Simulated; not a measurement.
# Sr8H8Br8, a composed functional: a self-consistent calculation at fixed positions

Program: an electronic-structure code (development build), plane waves with its own PAW datasets. The cell is strained, with displaced atoms. It was generated, and needn't be a real material.

## Input

Lengths are in Å, energies in eV and positions fractional. Keys for the starting density, mixing and convergence are left out.

```yaml
crystal:
  lattice:
    - [8.516394, 0.008867, 0.017289]
    - [0.008867, 8.519917, 0.01123]
    - [0.014814, 0.009622, 7.245425]
  atoms:
    - { symbol: Sr, position: [0.005294, 0.246296, 0.153972] }
    - { symbol: Sr, position: [0.997616, 0.748016, 0.15979] }
    - { symbol: Sr, position: [0.506361, 0.248309, 0.154058] }
    - { symbol: Sr, position: [0.505364, 0.748194, 0.144224] }
    - { symbol: Sr, position: [0.253463, 0.002977, 0.85016] }
    - { symbol: Sr, position: [0.24984, 0.494375, 0.849045] }
    - { symbol: Sr, position: [0.749671, 0.0051, 0.847528] }
    - { symbol: Sr, position: [0.75085, 0.496682, 0.841705] }
    - { symbol: H, position: [0.0043, 0.994281, 0.997796] }
    - { symbol: H, position: [0.000766, 0.494882, 0.00253] }
    - { symbol: H, position: [0.503823, 0.004746, 0.994459] }
    - { symbol: H, position: [0.498034, 0.489197, 0.004398] }
    - { symbol: H, position: [0.253669, 0.252176, 0.998765] }
    - { symbol: H, position: [0.260606, 0.754883, 0.005547] }
    - { symbol: H, position: [0.753017, 0.244664, 0.994776] }
    - { symbol: H, position: [0.749042, 0.747385, 0.001247] }
    - { symbol: Br, position: [0.994607, 0.2453, 0.679134] }
    - { symbol: Br, position: [0.996446, 0.751148, 0.684251] }
    - { symbol: Br, position: [0.505472, 0.248923, 0.678721] }
    - { symbol: Br, position: [0.497913, 0.74868, 0.672083] }
    - { symbol: Br, position: [0.256707, 0.006155, 0.321569] }
    - { symbol: Br, position: [0.239491, 0.502277, 0.323029] }
    - { symbol: Br, position: [0.756093, 0.985437, 0.316686] }
    - { symbol: Br, position: [0.749674, 0.502611, 0.322975] }
kpoints:
  mp_grid: { grid: [2, 2, 3], shift: [0.0, 0.0, 0.5] }
magnetization:
  spin_polarized: false
scf:
  occupations: { method: fermi_dirac }
  lower_state_search: "off"
hamiltonian:
  pseudopotentials: { kind: paw }
  xc:
    exchange: { pbe: { weight: 1.0, kappa: 1.166, mu: 0.1754 } }
    correlation: pbesol
basis:
  ecutwfc: 420
```

## Result

- Free energy: -50528.1346 eV per cell, -2105.3389 eV per atom (its zero depends on the PAW datasets)
- Energy extrapolated to zero smearing: -50528.1346 eV per cell
- Valence electrons: 144
- k-points at the start of the run: 8
- Spin: not polarised

Electrons near each atom are the smooth valence density's integral over a sphere (radii in Å: Sr 1.40, H 0.66, Br 1.40). The spheres may overlap, only waves up to 11 Å⁻¹ are summed, and the values aren't ionic charges.

| Atom | Electrons |
|---|---|
| Sr 1 | 8.03 |
| Sr 2 | 8.03 |
| Sr 3 | 8.04 |
| Sr 4 | 8.05 |
| Sr 5 | 8.04 |
| Sr 6 | 8.03 |
| Sr 7 | 8.05 |
| Sr 8 | 8.03 |
| H 9 | 0.68 |
| H 10 | 0.68 |
| H 11 | 0.69 |
| H 12 | 0.68 |
| H 13 | 0.69 |
| H 14 | 0.68 |
| H 15 | 0.69 |
| H 16 | 0.68 |
| Br 17 | 6.12 |
| Br 18 | 6.11 |
| Br 19 | 6.12 |
| Br 20 | 6.11 |
| Br 21 | 6.11 |
| Br 22 | 6.11 |
| Br 23 | 6.12 |
| Br 24 | 6.12 |

Long-wave Fourier components of the smooth valence density, as the integral over the cell of the density times exp(-iG·r), in electrons:

| h k l | d, Å | Re | Im |
|---|---|---|---|
| 0 1 0 | 8.520 | 0.32 | -0.46 |
| 1 0 0 | 8.516 | 0.16 | 0.97 |
| 0 0 1 | 7.245 | 25.6 | -0.03 |
| 1 1 0 | 6.029 | -1.08 | 0.06 |
| 1 -1 0 | 6.017 | 0.44 | -0.09 |
| 1 0 1 | 5.530 | -0.81 | -0.83 |
| 0 1 1 | 5.527 | 1.59 | -0.70 |
| 0 1 -1 | 5.512 | -0.51 | -0.59 |
| 1 0 -1 | 5.507 | -0.18 | 0.48 |
| 1 1 1 | 4.645 | 0.35 | 1.44 |
| 1 -1 1 | 4.631 | -0.07 | -0.36 |
| 1 -1 -1 | 4.627 | 0.16 | 1.40 |
| 1 1 -1 | 4.624 | -0.43 | -1.19 |
| 0 2 0 | 4.260 | -0.12 | -0.63 |

This state isn't known to be the ground state.
